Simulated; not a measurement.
# SnF2N2H4, r2SCAN: a self-consistent calculation at fixed positions

Program: an electronic-structure code (development build), plane waves with its own PAW datasets. The cell is a slab in vacuum. It was generated, and needn't be a real material.

## Input

Lengths are in Å, energies in eV and positions fractional. Keys for the starting density, mixing and convergence are left out.

```yaml
crystal:
  lattice:
    - [6.01114, 0.0, 0.0]
    - [-2.010106, 5.57013, 0.0]
    - [0.0, 0.0, 19.73422131]
  atoms:
    - { symbol: Sn, position: [0.148127, 0.924124, 0.51104865] }
    - { symbol: F, position: [0.310317, 0.774247, 0.45820101] }
    - { symbol: F, position: [0.98331, 0.175201, 0.56927614] }
    - { symbol: "N", position: [0.468065, 0.123786, 0.56444397] }
    - { symbol: "N", position: [0.830448, 0.783176, 0.45707383] }
    - { symbol: H, position: [0.619506, 0.146315, 0.53717706] }
    - { symbol: H, position: [0.651213, 0.759134, 0.4872657] }
    - { symbol: H, position: [0.246232, 0.404698, 0.43072386] }
    - { symbol: H, position: [0.792525, 0.602414, 0.44468938] }
kpoints:
  mp_grid: { grid: [3, 3, 1], shift: [0.5, 0.5, 0.0] }
magnetization:
  spin_polarized: false
scf:
  occupations: { method: gaussian, width: 0.0219 }
  lower_state_search: "off"
hamiltonian:
  pseudopotentials: { kind: paw }
  xc: r2scan
efield:
  axis: 3
  dipole_correction: true
basis:
  ecutwfc: 500
```

## Result

- Free energy: -8483.8688 eV per cell, -942.6521 eV per atom (its zero depends on the PAW datasets)
- Energy extrapolated to zero smearing: -8483.8688 eV per cell
- Valence electrons: 42
- k-points at the start of the run: 5
- Spin: not polarised

Electrons near each atom are the smooth valence density's integral over a sphere (radii in Å: Sn 1.40, F 0.96, N 1.02, H 0.66). The spheres may overlap, only waves up to 11 Å⁻¹ are summed, and the values aren't ionic charges.

| Atom | Electrons |
|---|---|
| Sn 1 | 12.41 |
| F 2 | 6.77 |
| F 3 | 6.61 |
| N 4 | 4.68 |
| N 5 | 5.03 |
| H 6 | 0.93 |
| H 7 | 0.68 |
| H 8 | 0.39 |
| H 9 | 0.91 |

Long-wave Fourier components of the smooth valence density, as its integral over the cell times exp(-iG·r), in electrons:

| h k l | d, Å | Re | Im |
|---|---|---|---|
| 0 0 1 | 19.734 | -39.8 | 2.18 |
| 0 0 2 | 9.867 | 33.7 | -3.67 |
| 0 0 3 | 6.578 | -25.0 | 3.98 |
| 1 0 0 | 5.654 | 7.95 | -10.2 |
| 0 1 0 | 5.570 | 17.5 | 7.12 |
| 1 0 1 | 5.436 | -7.58 | 11.4 |
| 1 0 -1 | 5.436 | -7.63 | 8.67 |
| 0 1 1 | 5.361 | -10.2 | -4.26 |
| 0 1 -1 | 5.361 | -23.3 | -10.7 |
| 0 0 4 | 4.934 | 15.4 | -3.04 |
| 1 0 2 | 4.906 | 6.58 | -11.9 |
| 1 0 -2 | 4.906 | 6.70 | -6.94 |
| 1 -1 0 | 4.882 | 0.28 | -7.51 |
| 0 1 2 | 4.851 | 2.68 | 2.66 |

This state isn't known to be the ground state.
